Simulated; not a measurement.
# SrTeMgPtEuSn, r2SCAN: a self-consistent calculation at fixed positions

Program: an electronic-structure code (development build), plane waves with its own PAW datasets. The cell is a stack of two films. It was generated, and needn't be a real material.

## Input

Lengths are in Å, energies in eV and positions fractional. Keys for the starting density, mixing and convergence are left out.

```yaml
crystal:
  lattice:
    - [4.752735, 0.027928, 0.053507]
    - [2.400554, 4.156283, 0.00377]
    - [0.093949, -0.046599, 8.474358]
  atoms:
    - { symbol: Sr, position: [0.018043, 0.025823, 0.328815] }
    - { symbol: Te, position: [0.2796, 0.396969, 0.155926] }
    - { symbol: Mg, position: [0.761079, 0.293091, 0.63796] }
    - { symbol: Pt, position: [0.46431, 0.986008, 0.530327] }
    - { symbol: Eu, position: [0.122377, 0.680711, 0.768331] }
    - { symbol: Sn, position: [0.441855, 0.008211, 0.91341] }
kpoints:
  mp_grid: { grid: [5, 4, 2], shift: [0.5, 0.0, 0.0] }
magnetization:
  spin_polarized: true
scf:
  occupations: { method: gaussian, width: 0.0972 }
hamiltonian:
  pseudopotentials: { kind: paw }
  xc: r2scan
basis:
  ecutwfc: 500
```

## Result

- Free energy: -39833.3053 eV per cell, -6638.8842 eV per atom (its zero depends on the PAW datasets)
- Energy extrapolated to zero smearing: -39833.2960 eV per cell
- Valence electrons: 85
- k-points at the start of the run: 22
- Spin: collinear
- Total spin moment of the cell: about 7.4 μB

Electrons near each atom are the smooth valence density's integral over a sphere (radii in Å: Sr 1.40, Te 1.40, Mg 1.40, Pt 1.40, Eu 1.40, Sn 1.40). The spheres may overlap, only waves up to 11 Å⁻¹ are summed, and the values aren't ionic charges. The spin moments are the program's own, from other spheres that don't overlap.

| Atom | Electrons | Spin moment, μB |
|---|---|---|
| Sr 1 | 8.20 | 0.01 |
| Te 2 | 14.30 | 0.01 |
| Mg 3 | 9.07 | 0.04 |
| Pt 4 | 16.99 | 0.00 |
| Eu 5 | 14.96 | 6.75 |
| Sn 6 | 12.39 | 0.04 |

Long-wave Fourier components of the smooth valence density, as its integral over the cell times exp(-iG·r), in electrons:

| h k l | d, Å | Re | Im |
|---|---|---|---|
| 0 0 1 | 8.472 | -5.74 | 12.4 |
| 0 0 2 | 4.236 | -3.69 | -6.86 |
| 1 1 0 | 4.143 | -10.5 | 10.3 |
| 0 1 0 | 4.142 | 13.4 | -4.17 |
| 1 0 0 | 4.101 | -9.61 | -19.4 |
| 1 1 1 | 3.743 | -4.91 | 12.0 |
| 0 1 -1 | 3.738 | -0.45 | -2.31 |
| 1 0 1 | 3.728 | -3.81 | -13.5 |
| 0 1 1 | 3.705 | -22.2 | 4.68 |
| 1 1 -1 | 3.701 | -5.70 | 8.99 |
| 1 0 -1 | 3.655 | 6.74 | -9.83 |
| 1 0 2 | 2.984 | -20.0 | 9.39 |
| 1 1 2 | 2.983 | -12.7 | -16.6 |
| 0 1 -2 | 2.978 | 30.9 | -18.9 |

This state isn't known to be the ground state.
